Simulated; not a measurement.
# ErSe, PBE: a self-consistent calculation at fixed positions

Program: an electronic-structure code (development build), plane waves with its own PAW datasets. The cell is a known structure type with other elements put in, at an estimated volume. It was generated, and needn't be a real material.

## Input

Lengths are in Å, energies in eV and positions fractional. Keys for the starting density, mixing and convergence are left out.

```yaml
crystal:
  lattice:
    - [0.0, 2.819342, 2.819342]
    - [2.819342, 0.0, 2.819342]
    - [2.819342, 2.819342, 0.0]
  atoms:
    - { symbol: Er, position: [0.0, 0.0, 0.0] }
    - { symbol: Se, position: [0.5, 0.5, 0.5] }
kpoints:
  mp_grid: { grid: [6, 6, 6], shift: [0.0, 0.0, 0.0] }
magnetization:
  spin_polarized: false
scf:
  occupations: { method: fermi_dirac }
  lower_state_search: "off"
hamiltonian:
  pseudopotentials: { kind: paw }
  xc: pbe
basis:
  ecutwfc: 420
```

## Result

- Free energy: -17559.0720 eV per cell, -8779.5360 eV per atom (its zero depends on the PAW datasets)
- Energy extrapolated to zero smearing: -17558.8088 eV per cell
- Valence electrons: 38
- k-points at the start of the run: 16
- Spin: not polarised

Electrons near each atom are the smooth valence density's integral over a sphere (radii in Å: Er 1.40, Se 1.40). The spheres may overlap, only waves up to 11 Å⁻¹ are summed, and the values aren't ionic charges.

| Atom | Electrons |
|---|---|
| Er 1 | 20.12 |
| Se 2 | 15.24 |

Long-wave Fourier components of the smooth valence density, as its integral over the cell times exp(-iG·r), in electrons:

| h k l | d, Å | Re | Im |
|---|---|---|---|
| 0 0 1 | 3.256 | 3.82 | 0.00 |
| 0 1 0 | 3.256 | 3.82 | 0.00 |
| 1 0 0 | 3.256 | 3.82 | 0.00 |
| 1 1 1 | 3.256 | 3.82 | 0.00 |
| 0 1 1 | 2.819 | 24.5 | 0.00 |
| 1 0 1 | 2.819 | 24.5 | 0.00 |
| 1 1 0 | 2.819 | 24.5 | 0.00 |
| 0 1 -1 | 1.994 | 18.0 | 0.00 |
| 1 0 -1 | 1.994 | 18.0 | 0.00 |
| 1 1 2 | 1.994 | 18.0 | 0.00 |
| 1 2 1 | 1.994 | 18.0 | 0.00 |
| 1 -1 0 | 1.994 | 18.0 | 0.00 |
| 2 1 1 | 1.994 | 18.0 | 0.00 |
| 0 1 2 | 1.700 | 1.82 | 0.00 |

This state isn't known to be the ground state.
